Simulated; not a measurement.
# CuC2N2S2, r2SCAN: a self-consistent calculation at fixed positions

Program: an electronic-structure code (development build), plane waves with its own PAW datasets. The cell is a known structure type with other elements put in, at an estimated volume. It was generated, and needn't be a real material.

## Input

Lengths are in Å, energies in eV and positions fractional. Keys for the starting density, mixing and convergence are left out.

```yaml
crystal:
  lattice:
    - [0.0, 3.72548957, 0.0]
    - [5.2915497, -1.86274528, 0.0]
    - [1.59328913, 0.0, -5.93048812]
  atoms:
    - { symbol: Cu, position: [0.0, 0.0, 0.0] }
    - { symbol: C, position: [0.75861, 0.51722, 0.778] }
    - { symbol: C, position: [0.24139, 0.48278, 0.222] }
    - { symbol: "N", position: [0.85963, 0.71926, 0.82342] }
    - { symbol: "N", position: [0.14037, 0.28074, 0.17658] }
    - { symbol: S, position: [0.6103, 0.2206, 0.7332] }
    - { symbol: S, position: [0.3897, 0.7794, 0.2668] }
kpoints:
  mp_grid: { grid: [5, 4, 3], shift: [0.5, 0.0, 0.5] }
magnetization:
  spin_polarized: true
scf:
  occupations: { method: fermi_dirac }
hamiltonian:
  pseudopotentials: { kind: paw }
  xc: r2scan
basis:
  ecutwfc: 500
```

## Result

- Free energy: -9713.8015 eV per cell, -1387.6859 eV per atom (its zero depends on the PAW datasets)
- Energy extrapolated to zero smearing: -9713.7518 eV per cell
- Valence electrons: 49
- k-points at the start of the run: 31
- Spin: collinear
- Total spin moment of the cell: about -1.0 μB

Electrons near each atom are the smooth valence density's integral over a sphere (radii in Å: Cu 1.40, C 1.06, N 1.02, S 1.32). The spheres may overlap, only waves up to 11 Å⁻¹ are summed, and the values aren't ionic charges. The spin moments are the program's own, from other spheres that don't overlap.

| Atom | Electrons | Spin moment, μB |
|---|---|---|
| Cu 1 | 18.47 | -0.52 |
| C 2 | 4.79 | 0.01 |
| C 3 | 4.79 | 0.01 |
| N 4 | 5.32 | -0.04 |
| N 5 | 5.32 | -0.04 |
| S 6 | 5.62 | -0.06 |
| S 7 | 5.62 | -0.06 |

Long-wave Fourier components of the smooth valence density, as the integral over the cell of the density times exp(-iG·r), in electrons:

| h k l | d, Å | Re | Im |
|---|---|---|---|
| 0 0 1 | 5.931 | 21.6 | 0.00 |
| 0 1 0 | 5.110 | 10.6 | 0.00 |
| 0 1 1 | 4.490 | 14.6 | 0.00 |
| 1 0 0 | 3.500 | 15.5 | 0.00 |
| 1 -1 0 | 3.500 | 15.5 | 0.00 |
| 0 1 -1 | 3.454 | 14.5 | 0.00 |
| 1 -1 -1 | 3.139 | 4.32 | 0.00 |
| 1 0 1 | 3.139 | 4.32 | 0.00 |
| 0 0 2 | 2.965 | 1.52 | 0.00 |
| 0 1 2 | 2.914 | 11.9 | 0.00 |
| 1 0 -1 | 2.904 | 28.2 | 0.00 |
| 1 -1 1 | 2.904 | 28.2 | 0.00 |
| 0 2 1 | 2.605 | 16.5 | 0.00 |
| 0 2 0 | 2.555 | 7.80 | 0.00 |

This state isn't known to be the ground state.
